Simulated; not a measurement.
# Ir, PBE: a self-consistent calculation at fixed positions

Program: an electronic-structure code (development build), plane waves with its own PAW datasets. The system is an isolated atom, molecule or cluster in a periodic box.

## Input

Lengths are in Å, energies in eV and positions fractional. Keys for the starting density, mixing and convergence are left out.

```yaml
crystal:
  lattice:
    - [7.908801, 0.0, 0.0]
    - [0.0, 8.334142, 0.0]
    - [0.0, 0.0, 8.524779]
  atoms:
    - { symbol: Ir, position: [0.5, 0.5, 0.5], spin: 3.0 }
kpoints:
  mp_grid: { grid: [1, 1, 1], shift: [0.0, 0.0, 0.0] }
magnetization:
  spin_polarized: true
scf:
  occupations: { method: gaussian, width: 0.0168 }
hamiltonian:
  pseudopotentials: { kind: paw }
  xc: pbe
basis:
  ecutwfc: 420
```

## Result

- Free energy: -11927.9834 eV per cell, -11927.9834 eV per atom (its zero depends on the PAW datasets)
- Energy extrapolated to zero smearing: -11927.9834 eV per cell
- Valence electrons: 17
- k-points at the start of the run: 1 (the crystal's symmetry wasn't imposed)
- Spin: collinear
- Total spin moment of the cell: about 3.0 μB

Electrons near each atom are the smooth valence density's integral over a sphere (radii in Å: Ir 1.40). The spheres may overlap, only waves up to 11 Å⁻¹ are summed, and the values aren't ionic charges. The spin moments are the program's own, from other spheres that don't overlap.

| Atom | Electrons | Spin moment, μB |
|---|---|---|
| Ir 1 | 15.26 | 3.00 |

Long-wave Fourier components of the smooth valence density, as its integral over the cell times exp(-iG·r), in electrons:

| h k l | d, Å | Re | Im |
|---|---|---|---|
| 0 0 1 | 8.525 | -15.8 | 0.00 |
| 0 1 0 | 8.334 | -15.6 | 0.00 |
| 1 0 0 | 7.909 | -15.6 | 0.00 |
| 0 1 1 | 5.959 | 14.5 | 0.00 |
| 0 1 -1 | 5.959 | 14.6 | 0.00 |
| 1 0 1 | 5.798 | 14.4 | 0.00 |
| 1 0 -1 | 5.798 | 14.6 | 0.00 |
| 1 1 0 | 5.737 | 14.4 | 0.00 |
| 1 -1 0 | 5.737 | 14.4 | 0.00 |
| 1 1 1 | 4.760 | -13.3 | 0.00 |
| 1 1 -1 | 4.760 | -13.6 | 0.00 |
| 1 -1 1 | 4.760 | -13.3 | 0.00 |
| 1 -1 -1 | 4.760 | -13.5 | 0.00 |
| 0 0 2 | 4.262 | 12.8 | 0.00 |

This state isn't known to be the ground state.
